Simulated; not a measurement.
# Ba2Cd2Sb2F2, PBE0: a self-consistent calculation at fixed positions

Program: an electronic-structure code (development build), plane waves with its own PAW datasets. The cell matches entry 7026685 of the Crystallography Open Database, at 0.998 times its volume per atom.

## Input

Lengths are in Å, energies in eV and positions fractional. Keys for the starting density, mixing and convergence are left out.

```yaml
crystal:
  lattice:
    - [4.576545, 0.0, 0.0]
    - [0.0, 4.576545, 0.0]
    - [0.0, 0.0, 9.734354]
  atoms:
    - { symbol: Ba, position: [0.25, 0.25, 0.35865] }
    - { symbol: Ba, position: [0.75, 0.75, 0.64135] }
    - { symbol: Cd, position: [0.25, 0.75, 0.0] }
    - { symbol: Cd, position: [0.75, 0.25, 0.0] }
    - { symbol: Sb, position: [0.25, 0.25, 0.81486] }
    - { symbol: Sb, position: [0.75, 0.75, 0.18514] }
    - { symbol: F, position: [0.25, 0.75, 0.5] }
    - { symbol: F, position: [0.75, 0.25, 0.5] }
kpoints:
  mp_grid: { grid: [3, 3, 1], shift: [0, 0, 0] }
magnetization:
  spin_polarized: false
scf:
  occupations: { method: fermi_dirac }
hamiltonian:
  pseudopotentials: { kind: paw }
  xc: pbe0
basis:
  ecutwfc: 420
```

## Result

The hybrid ran on the mesh above. Its free energy and density were then corrected to a 4×4×2 mesh, by adding the change that a PBE run showed between the two meshes.

- Free energy: -43023.7844 eV per cell, -5377.9730 eV per atom (its zero depends on the PAW datasets)
- Valence electrons: 104
- k-points at the start of the run: 3
- Spin: not polarised

Electrons near each atom are the smooth valence density's integral over a sphere (radii in Å: Ba 1.40, Cd 1.40, Sb 1.40, F 0.96). The spheres may overlap, only waves up to 11 Å⁻¹ are summed, and the values aren't ionic charges.

| Atom | Electrons |
|---|---|
| Ba 1 | 7.33 |
| Ba 2 | 7.33 |
| Cd 3 | 18.73 |
| Cd 4 | 18.73 |
| Sb 5 | 13.22 |
| Sb 6 | 13.22 |
| F 7 | 6.74 |
| F 8 | 6.74 |

Long-wave Fourier components of the smooth valence density, as its integral over the cell times exp(-iG·r), in electrons:

| h k l | d, Å | Re | Im |
|---|---|---|---|
| 0 0 1 | 9.734 | 24.6 | 0.00 |
| 0 0 2 | 4.867 | 27.6 | 0.00 |
| 0 1 1 | 4.142 | 12.2 | 0.00 |
| 0 1 -1 | 4.142 | -12.2 | 0.00 |
| 1 0 1 | 4.142 | 12.2 | 0.00 |
| 1 0 -1 | 4.142 | -12.2 | 0.00 |
| 0 1 2 | 3.334 | 22.1 | 0.00 |
| 0 1 -2 | 3.334 | -22.1 | 0.00 |
| 1 0 2 | 3.334 | 22.1 | 0.00 |
| 1 0 -2 | 3.334 | -22.1 | 0.00 |
| 0 0 3 | 3.245 | 5.85 | 0.00 |
| 1 1 0 | 3.236 | 13.1 | 0.00 |
| 1 -1 0 | 3.236 | -13.1 | 0.00 |
| 1 1 1 | 3.071 | 13.4 | 0.00 |

This state isn't known to be the ground state.
